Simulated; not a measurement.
# H2Cl2Ce2, r2SCAN +U with spin-orbit coupling: a self-consistent calculation at fixed positions

Program: an electronic-structure code (development build), plane waves with its own PAW datasets. The cell is a known structure type with other elements put in, at an estimated volume. It was generated, and needn't be a real material.

## Input

Lengths are in Å, energies in eV and positions fractional. Keys for the starting density, mixing and convergence are left out.

```yaml
crystal:
  lattice:
    - [1.907562, 3.303993, 0.0]
    - [-1.907562, 3.303993, 0.0]
    - [-1.907562, 1.101328, 9.332544]
  atoms:
    - { symbol: H, position: [0.198, 0.604, 0.594] }
    - { symbol: H, position: [0.802, 0.396, 0.406] }
    - { symbol: Cl, position: [0.3893, 0.2214, 0.1679] }
    - { symbol: Cl, position: [0.6107, 0.7786, 0.8321] }
    - { symbol: Ce, position: [0.11723, 0.76554, 0.35169], spin: 1, spin_axis: [-0.19893, 0.11485, 0.97326] }
    - { symbol: Ce, position: [0.88277, 0.23446, 0.64831], spin: -1, spin_axis: [-0.19893, 0.11485, 0.97326] }
kpoints:
  mp_grid: { grid: [6, 6, 2], shift: [0.0, 0.5, 0.5] }
magnetization:
  noncollinear: true
  spin_orbit: true
scf:
  occupations: { method: fermi_dirac }
hamiltonian:
  pseudopotentials: { kind: paw_fr }
  xc: r2scan
  hubbard:
    projectors: all-electron-ortho-atomic
    sites: [{ species: Ce, l: f, u_eff: 4.16 }]
basis:
  ecutwfc: 500
```

## Result

- Free energy: -15356.6618 eV per cell, -2559.4436 eV per atom (its zero depends on the PAW datasets)
- Energy extrapolated to zero smearing: -15356.6491 eV per cell
- Valence electrons: 40
- k-points at the start of the run: 72
- Spin: spinor wavefunctions
- Total spin moment of the cell: about (0.0, 0.0, 0.0) μB

Electrons near each atom are the smooth valence density's integral over a sphere (radii in Å: H 0.66, Cl 1.28, Ce 1.40). The spheres may overlap, only waves up to 11 Å⁻¹ are summed, and the values aren't ionic charges. The spin moments are the program's own, under a smooth weight round each atom that overlaps its neighbours', so an atom can show some of a neighbour's spin and they needn't add up to the total.

| Atom | Electrons | Spin moment (x, y, z), μB |
|---|---|---|
| H 1 | 0.74 | 0.01, 0.00, -0.04 |
| H 2 | 0.74 | -0.01, 0.00, 0.04 |
| Cl 3 | 6.31 | 0.00, 0.00, 0.00 |
| Cl 4 | 6.31 | 0.00, 0.00, 0.00 |
| Ce 5 | 9.39 | -0.18, 0.10, 0.89 |
| Ce 6 | 9.39 | 0.18, -0.10, -0.89 |

Eigenvalues of the Hubbard occupation matrices (spin and orbital together):

- Ce 5 4f: 0.00 0.00 0.00 0.00 0.01 0.01 0.01 0.01 0.01 0.01 0.01 0.02 0.02 0.99
- Ce 6 4f: 0.00 0.00 0.00 0.00 0.01 0.01 0.01 0.01 0.01 0.01 0.01 0.02 0.02 0.99

Long-wave Fourier components of the smooth valence density, as its integral over the cell times exp(-iG·r), in electrons:

| h k l | d, Å | Re | Im |
|---|---|---|---|
| 0 0 1 | 9.332 | -7.93 | 0.00 |
| 0 0 2 | 4.666 | -8.95 | 0.00 |
| 0 1 1 | 3.281 | 2.11 | 0.00 |
| 1 0 0 | 3.281 | 2.11 | 0.00 |
| 1 1 0 | 3.281 | 2.11 | 0.00 |
| 0 1 0 | 3.216 | 1.20 | 0.00 |
| 1 0 -1 | 3.216 | 1.21 | 0.00 |
| 1 1 1 | 3.216 | 1.21 | 0.00 |
| 0 0 3 | 3.111 | 2.05 | 0.00 |
| 0 1 2 | 2.988 | -15.0 | 0.00 |
| 1 0 1 | 2.988 | -15.0 | 0.00 |
| 1 1 -1 | 2.988 | -15.0 | 0.00 |
| 0 1 -1 | 2.846 | 0.42 | 0.00 |
| 1 0 -2 | 2.846 | 0.38 | 0.00 |

This state isn't known to be the ground state. An open f shell has many self-consistent states, and a run often ends in a higher one.
